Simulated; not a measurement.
# O7Mg2P2, PBE: a self-consistent calculation at fixed positions

Program: an electronic-structure code (development build), plane waves with its own PAW datasets. The cell is strained, with displaced atoms. It was generated, and needn't be a real material.

## Input

Lengths are in Å, energies in eV and positions fractional. Keys for the starting density, mixing and convergence are left out.

```yaml
crystal:
  lattice:
    - [3.233709, 4.130828, -0.005474]
    - [3.050244, -3.987025, -0.045704]
    - [1.096842, 0.003056, -4.128012]
  atoms:
    - { symbol: O, position: [0.985961, 0.009538, 0.990073] }
    - { symbol: O, position: [0.369101, 0.047811, 0.260651] }
    - { symbol: O, position: [0.934752, 0.649823, 0.707428] }
    - { symbol: O, position: [0.623865, 0.956705, 0.697035] }
    - { symbol: O, position: [0.101228, 0.444803, 0.328456] }
    - { symbol: Mg, position: [0.246131, 0.686386, 0.493097] }
    - { symbol: Mg, position: [0.683851, 0.337901, 0.469611] }
    - { symbol: P, position: [0.205908, 0.209652, 0.082515] }
    - { symbol: P, position: [0.761993, 0.795012, 0.90963] }
    - { symbol: O, position: [0.420703, 0.402136, 0.792084] }
    - { symbol: O, position: [0.577875, 0.601412, 0.220433] }
kpoints:
  mp_grid: { grid: [4, 4, 5], shift: [0.5, 0.5, 0.5] }
magnetization:
  spin_polarized: false
scf:
  occupations: { method: fermi_dirac }
  lower_state_search: "off"
hamiltonian:
  pseudopotentials: { kind: paw }
  xc: pbe
basis:
  ecutwfc: 420
```

## Result

- Free energy: -9335.4547 eV per cell, -848.6777 eV per atom (its zero depends on the PAW datasets)
- Energy extrapolated to zero smearing: -9335.4547 eV per cell
- Valence electrons: 72
- k-points at the start of the run: 40
- Spin: not polarised

Electrons near each atom are the smooth valence density's integral over a sphere (radii in Å: O 0.95, Mg 1.40, P 1.39). The spheres may overlap, only waves up to 11 Å⁻¹ are summed, and the values aren't ionic charges.

| Atom | Electrons |
|---|---|
| O 1 | 6.23 |
| O 2 | 5.99 |
| O 3 | 6.04 |
| O 4 | 5.98 |
| O 5 | 5.86 |
| Mg 6 | 11.84 |
| Mg 7 | 10.23 |
| P 8 | 9.12 |
| P 9 | 10.15 |
| O 10 | 5.98 |
| O 11 | 6.03 |

Long-wave Fourier components of the smooth valence density, as its integral over the cell times exp(-iG·r), in electrons:

| h k l | d, Å | Re | Im |
|---|---|---|---|
| 1 0 0 | 4.964 | -4.65 | -1.46 |
| 0 1 0 | 4.747 | -7.49 | 2.80 |
| 0 0 1 | 4.119 | -10.0 | -1.34 |
| 1 -1 0 | 4.056 | -0.48 | -3.10 |
| 1 0 1 | 3.559 | -3.51 | 2.68 |
| 0 1 1 | 3.504 | 6.61 | 0.60 |
| 1 1 0 | 3.028 | 2.86 | 5.44 |
| 1 -1 -1 | 2.905 | 21.6 | 0.00 |
| 1 0 -1 | 2.885 | 10.7 | -0.70 |
| 1 -1 1 | 2.874 | 20.9 | 4.68 |
| 0 1 -1 | 2.826 | 14.7 | -3.70 |
| 1 1 1 | 2.822 | -19.1 | -4.60 |
| 2 -1 0 | 2.513 | 3.61 | 5.70 |
| 2 0 0 | 2.482 | -0.87 | -5.62 |

This state isn't known to be the ground state.
